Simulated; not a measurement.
# K4F10Sb2, r2SCAN: a self-consistent calculation at fixed positions

Program: an electronic-structure code (development build), plane waves with its own PAW datasets. The cell is a slab in vacuum. It was generated, and needn't be a real material.

## Input

Lengths are in Å, energies in eV and positions fractional. Keys for the starting density, mixing and convergence are left out.

```yaml
crystal:
  lattice:
    - [6.209756, 0.0, 0.0]
    - [2.7872, -10.277155, 0.0]
    - [0.0, 0.0, 20.61529389]
  atoms:
    - { symbol: K, position: [0.195888, 0.610863, 0.448585] }
    - { symbol: K, position: [0.539704, 0.870443, 0.56253754] }
    - { symbol: F, position: [0.932089, 0.589683, 0.56101121] }
    - { symbol: F, position: [0.701504, 0.093426, 0.55539424] }
    - { symbol: F, position: [0.280841, 0.890933, 0.44422509] }
    - { symbol: F, position: [0.573606, 0.37278, 0.45607409] }
    - { symbol: F, position: [0.806849, 0.891658, 0.44927963] }
    - { symbol: F, position: [0.00957, 0.389032, 0.45393697] }
    - { symbol: F, position: [0.483332, 0.601927, 0.55540403] }
    - { symbol: F, position: [0.17188, 0.112886, 0.55455396] }
    - { symbol: F, position: [0.693244, 0.603068, 0.46497078] }
    - { symbol: F, position: [0.037443, 0.893739, 0.55360719] }
    - { symbol: K, position: [0.403406, 0.199625, 0.41231525] }
    - { symbol: K, position: [0.319225, 0.30147, 0.58768475] }
    - { symbol: Sb, position: [0.726697, 0.461456, 0.52651075] }
    - { symbol: Sb, position: [0.997356, 0.031942, 0.48740926] }
kpoints:
  mp_grid: { grid: [3, 2, 1], shift: [0.0, 0.0, 0.0] }
magnetization:
  spin_polarized: false
scf:
  occupations: { method: fermi_dirac, width: 0.0125 }
  lower_state_search: "off"
hamiltonian:
  pseudopotentials: { kind: paw }
  xc: r2scan
efield:
  axis: 3
  dipole_correction: true
basis:
  ecutwfc: 500
```

## Result

- Free energy: -27277.4861 eV per cell, -1704.8429 eV per atom (its zero depends on the PAW datasets)
- Energy extrapolated to zero smearing: -27277.4861 eV per cell
- Valence electrons: 136
- k-points at the start of the run: 4
- Spin: not polarised

Electrons near each atom are the smooth valence density's integral over a sphere (radii in Å: K 1.40, F 0.96, Sb 1.40). The spheres may overlap, only waves up to 11 Å⁻¹ are summed, and the values aren't ionic charges.

| Atom | Electrons |
|---|---|
| K 1 | 7.78 |
| K 2 | 7.78 |
| F 3 | 6.68 |
| F 4 | 6.69 |
| F 5 | 6.68 |
| F 6 | 6.73 |
| F 7 | 6.67 |
| F 8 | 6.69 |
| F 9 | 6.78 |
| F 10 | 6.73 |
| F 11 | 6.76 |
| F 12 | 6.73 |
| K 13 | 7.79 |
| K 14 | 7.79 |
| Sb 15 | 13.29 |
| Sb 16 | 12.98 |

Long-wave Fourier components of the smooth valence density, as the integral over the cell of the density times exp(-iG·r), in electrons:

| h k l | d, Å | Re | Im |
|---|---|---|---|
| 0 0 1 | 20.615 | -127 | 3.88 |
| 0 0 2 | 10.308 | 103 | -6.67 |
| 0 1 0 | 10.277 | -0.40 | -2.86 |
| 0 1 1 | 9.198 | 0.15 | 1.87 |
| 0 1 -1 | 9.198 | 1.08 | 1.61 |
| 0 1 2 | 7.278 | -0.46 | 0.35 |
| 0 1 -2 | 7.278 | -1.92 | 1.67 |
| 0 0 3 | 6.872 | -68.8 | 7.62 |
| 1 0 0 | 5.993 | 3.67 | 6.51 |
| 1 1 0 | 5.892 | 7.79 | -8.99 |
| 1 0 1 | 5.755 | -7.07 | -8.45 |
| 1 0 -1 | 5.755 | -2.55 | -7.08 |
| 0 1 3 | 5.712 | 1.26 | -2.12 |
| 0 1 -3 | 5.712 | 2.58 | -5.56 |

This state isn't known to be the ground state.
